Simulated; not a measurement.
# V4Hf2, r2SCAN: a self-consistent calculation at fixed positions

Program: an electronic-structure code (development build), plane waves with its own PAW datasets. The cell is disordered. It was generated, and needn't be a real material.

## Input

Lengths are in Å, energies in eV and positions fractional. Keys for the starting density, mixing and convergence are left out.

```yaml
crystal:
  lattice:
    - [4.711923, -0.329053, 0.91222]
    - [0.032117, 4.437424, -0.370175]
    - [0.080303, 0.148088, 5.345702]
  atoms:
    - { symbol: V, position: [0.701379, 0.772379, 0.141799] }
    - { symbol: V, position: [0.209625, 0.648342, 0.052042] }
    - { symbol: V, position: [0.402447, 0.229925, 0.382442] }
    - { symbol: V, position: [0.403565, 0.74523, 0.59407] }
    - { symbol: Hf, position: [0.908791, 0.504571, 0.500861] }
    - { symbol: Hf, position: [0.55152, 0.206388, 0.881375] }
kpoints:
  mp_grid: { grid: [4, 4, 4], shift: [0.0, 0.5, 0.5] }
magnetization:
  spin_polarized: false
scf:
  occupations: { method: fermi_dirac }
  lower_state_search: "off"
hamiltonian:
  pseudopotentials: { kind: paw }
  xc: r2scan
basis:
  ecutwfc: 500
```

## Result

- Free energy: -43128.5972 eV per cell, -7188.0995 eV per atom (its zero depends on the PAW datasets)
- Energy extrapolated to zero smearing: -43128.4585 eV per cell
- Valence electrons: 104
- k-points at the start of the run: 32
- Spin: not polarised

Electrons near each atom are the smooth valence density's integral over a sphere (radii in Å: V 1.40, Hf 1.40). The spheres may overlap, only waves up to 11 Å⁻¹ are summed, and the values aren't ionic charges.

| Atom | Electrons |
|---|---|
| V 1 | 12.34 |
| V 2 | 12.34 |
| V 3 | 12.37 |
| V 4 | 12.56 |
| Hf 5 | 24.26 |
| Hf 6 | 24.26 |

Long-wave Fourier components of the smooth valence density, as its integral over the cell times exp(-iG·r), in electrons:

| h k l | d, Å | Re | Im |
|---|---|---|---|
| 0 0 1 | 5.233 | -5.89 | 1.84 |
| 1 0 0 | 4.700 | -20.5 | 6.24 |
| 0 1 0 | 4.436 | -19.3 | -1.02 |
| 1 0 1 | 3.905 | -18.7 | -11.0 |
| 0 1 -1 | 3.454 | 7.16 | -5.47 |
| 1 -1 0 | 3.340 | -26.7 | -19.1 |
| 0 1 1 | 3.318 | 27.7 | 0.97 |
| 1 0 -1 | 3.195 | -15.4 | 8.82 |
| 1 1 0 | 3.123 | -18.1 | 13.2 |
| 1 -1 1 | 3.065 | 10.3 | -11.2 |
| 1 1 1 | 2.813 | 11.9 | 37.9 |
| 1 -1 -1 | 2.619 | 0.56 | 17.3 |
| 0 0 2 | 2.617 | 24.7 | 4.20 |
| 1 1 -1 | 2.568 | 16.2 | 14.4 |

This state isn't known to be the ground state.
